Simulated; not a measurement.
# YCd, r2SCAN: a self-consistent calculation at fixed positions

Program: an electronic-structure code (development build), plane waves with its own PAW datasets. The cell is a known structure type with other elements put in, at an estimated volume. It was generated, and needn't be a real material.

## Input

Lengths are in Å, energies in eV and positions fractional. Keys for the starting density, mixing and convergence are left out.

```yaml
crystal:
  lattice:
    - [3.744228, 0.0, 0.0]
    - [0.0, 3.744228, 0.0]
    - [0.0, 0.0, 3.85401]
  atoms:
    - { symbol: "Y", position: [0.5, 0.5, 0.5] }
    - { symbol: Cd, position: [0.0, 0.0, 0.0] }
kpoints:
  mp_grid: { grid: [5, 5, 5], shift: [0.5, 0.5, 0.5] }
magnetization:
  spin_polarized: false
scf:
  occupations: { method: cold, width: 0.0183 }
  lower_state_search: "off"
hamiltonian:
  pseudopotentials: { kind: paw }
  xc: r2scan
basis:
  ecutwfc: 500
```

## Result

- Free energy: -12128.7091 eV per cell, -6064.3545 eV per atom (its zero depends on the PAW datasets)
- Energy extrapolated to zero smearing: -12128.7090 eV per cell
- Valence electrons: 31
- k-points at the start of the run: 18
- Spin: not polarised

Electrons near each atom are the smooth valence density's integral over a sphere (radii in Å: Y 1.40, Cd 1.40). The spheres may overlap, only waves up to 11 Å⁻¹ are summed, and the values aren't ionic charges.

| Atom | Electrons |
|---|---|
| Y 1 | 8.72 |
| Cd 2 | 18.82 |

Long-wave Fourier components of the smooth valence density, as the integral over the cell of the density times exp(-iG·r), in electrons:

| h k l | d, Å | Re | Im |
|---|---|---|---|
| 0 0 1 | 3.854 | 8.95 | 0.00 |
| 0 1 0 | 3.744 | 8.92 | 0.00 |
| 1 0 0 | 3.744 | 8.92 | 0.00 |
| 0 1 1 | 2.686 | 16.9 | 0.00 |
| 0 1 -1 | 2.686 | 16.9 | 0.00 |
| 1 0 1 | 2.686 | 16.9 | 0.00 |
| 1 0 -1 | 2.686 | 16.9 | 0.00 |
| 1 1 0 | 2.648 | 16.7 | 0.00 |
| 1 -1 0 | 2.648 | 16.7 | 0.00 |
| 1 1 1 | 2.182 | 6.68 | 0.00 |
| 1 1 -1 | 2.182 | 6.68 | 0.00 |
| 1 -1 1 | 2.182 | 6.68 | 0.00 |
| 1 -1 -1 | 2.182 | 6.68 | 0.00 |
| 0 0 2 | 1.927 | 11.4 | 0.00 |

This state isn't known to be the ground state.
